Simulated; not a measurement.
# Ge2Si6, a composed functional: a self-consistent calculation at fixed positions

Program: an electronic-structure code (development build), plane waves with its own PAW datasets. The cell is a known structure type with other elements put in, at an estimated volume. It was generated, and needn't be a real material.

## Input

Lengths are in Å, energies in eV and positions fractional. Keys for the starting density, mixing and convergence are left out.

```yaml
crystal:
  lattice:
    - [3.458965, 1.997035, 3.24865]
    - [-3.458965, 1.997035, 3.24865]
    - [0.0, -3.99407, 3.24865]
  atoms:
    - { symbol: Ge, position: [0.269, 0.269, 0.269] }
    - { symbol: Ge, position: [0.731, 0.731, 0.731] }
    - { symbol: Si, position: [0.797, 0.252, 0.797] }
    - { symbol: Si, position: [0.797, 0.797, 0.252] }
    - { symbol: Si, position: [0.252, 0.797, 0.797] }
    - { symbol: Si, position: [0.203, 0.748, 0.203] }
    - { symbol: Si, position: [0.748, 0.203, 0.203] }
    - { symbol: Si, position: [0.203, 0.203, 0.748] }
kpoints:
  mp_grid: { grid: [2, 2, 2], shift: [0, 0, 0] }
magnetization:
  spin_polarized: false
scf:
  occupations: { method: fermi_dirac }
hamiltonian:
  pseudopotentials: { kind: paw }
  xc:
    exchange: pbe
    correlation: pbe
    exx: { coeff: 0.275, omega: 0.109 }
basis:
  ecutwfc: 420
```

## Result

The hybrid ran on the mesh above. Its free energy and density were then corrected to a 4×4×4 mesh, by adding the change that a PBE run showed between the two meshes.

- Free energy: -12402.2005 eV per cell, -1550.2751 eV per atom (its zero depends on the PAW datasets)
- Valence electrons: 52
- k-points at the start of the run: 4
- Spin: not polarised

Electrons near each atom are the smooth valence density's integral over a sphere (radii in Å: Ge 1.40, Si 1.40). The spheres may overlap, only waves up to 11 Å⁻¹ are summed, and the values aren't ionic charges.

| Atom | Electrons |
|---|---|
| Ge 1 | 13.01 |
| Ge 2 | 13.01 |
| Si 3 | 3.81 |
| Si 4 | 3.81 |
| Si 5 | 3.81 |
| Si 6 | 3.81 |
| Si 7 | 3.81 |
| Si 8 | 3.81 |

Long-wave Fourier components of the smooth valence density, as its integral over the cell times exp(-iG·r), in electrons:

| h k l | d, Å | Re | Im |
|---|---|---|---|
| 0 0 1 | 5.104 | 0.12 | 0.00 |
| 0 1 0 | 5.104 | 0.12 | 0.00 |
| 1 0 0 | 5.104 | 0.12 | 0.00 |
| 0 1 1 | 3.780 | -17.1 | 0.00 |
| 1 0 1 | 3.780 | -17.1 | 0.00 |
| 1 1 0 | 3.780 | -17.1 | 0.00 |
| 1 0 -1 | 3.459 | 18.0 | 0.00 |
| 0 1 -1 | 3.459 | 18.0 | 0.00 |
| 1 -1 0 | 3.459 | 18.0 | 0.00 |
| 1 1 1 | 3.249 | 12.1 | 0.00 |
| 1 1 -1 | 2.863 | -3.51 | 0.00 |
| 1 -1 1 | 2.863 | -3.51 | 0.00 |
| 1 -1 -1 | 2.863 | -3.51 | 0.00 |
| 0 0 2 | 2.552 | -19.9 | 0.00 |

This state isn't known to be the ground state.
